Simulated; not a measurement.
# Sn2Y2Ag2, PBE: a self-consistent calculation at fixed positions

Program: an electronic-structure code (development build), plane waves with its own PAW datasets. The cell is disordered. It was generated, and needn't be a real material.

## Input

Lengths are in Å, energies in eV and positions fractional. Keys for the starting density, mixing and convergence are left out.

```yaml
crystal:
  lattice:
    - [5.130162, -0.464558, 0.026012]
    - [0.001093, 5.519426, -1.175975]
    - [0.845036, 0.442818, 5.481948]
  atoms:
    - { symbol: Sn, position: [0.286391, 0.873991, 0.407601] }
    - { symbol: Sn, position: [0.117407, 0.387057, 0.16388] }
    - { symbol: "Y", position: [0.912524, 0.248898, 0.674383] }
    - { symbol: "Y", position: [0.488441, 0.6863, 0.827789] }
    - { symbol: Ag, position: [0.968603, 0.907581, 0.057234] }
    - { symbol: Ag, position: [0.607044, 0.483933, 0.289475] }
kpoints:
  mp_grid: { grid: [4, 3, 4], shift: [0.0, 0.5, 0.5] }
magnetization:
  spin_polarized: false
scf:
  occupations: { method: cold, width: 0.0336 }
  lower_state_search: "off"
hamiltonian:
  pseudopotentials: { kind: paw }
  xc: pbe
basis:
  ecutwfc: 420
```

## Result

- Free energy: -34927.0325 eV per cell, -5821.1721 eV per atom (its zero depends on the PAW datasets)
- Energy extrapolated to zero smearing: -34927.0327 eV per cell
- Valence electrons: 88
- k-points at the start of the run: 24
- Spin: not polarised

Electrons near each atom are the smooth valence density's integral over a sphere (radii in Å: Sn 1.40, Y 1.40, Ag 1.40). The spheres may overlap, only waves up to 11 Å⁻¹ are summed, and the values aren't ionic charges.

| Atom | Electrons |
|---|---|
| Sn 1 | 12.30 |
| Sn 2 | 12.43 |
| Y 3 | 8.84 |
| Y 4 | 8.87 |
| Ag 5 | 18.11 |
| Ag 6 | 18.15 |

Long-wave Fourier components of the smooth valence density, as the integral over the cell of the density times exp(-iG·r), in electrons:

| h k l | d, Å | Re | Im |
|---|---|---|---|
| 0 1 0 | 5.583 | -6.56 | 7.51 |
| 0 0 1 | 5.465 | 7.88 | -23.4 |
| 1 0 0 | 5.081 | 7.89 | -1.66 |
| 0 1 -1 | 4.154 | 3.99 | -5.60 |
| 1 0 1 | 4.010 | 12.7 | 3.51 |
| 1 -1 0 | 3.899 | 13.3 | 0.90 |
| 0 1 1 | 3.697 | 4.39 | 14.5 |
| 1 1 0 | 3.631 | 23.9 | -16.5 |
| 1 -1 1 | 3.500 | 2.22 | -3.28 |
| 1 0 -1 | 3.487 | 18.6 | 2.65 |
| 1 1 1 | 3.058 | -1.20 | 11.8 |
| 1 1 -1 | 2.991 | -3.04 | 20.1 |
| 1 -1 -1 | 2.925 | 29.1 | 14.6 |
| 0 2 0 | 2.792 | 9.30 | 25.0 |

This state isn't known to be the ground state.
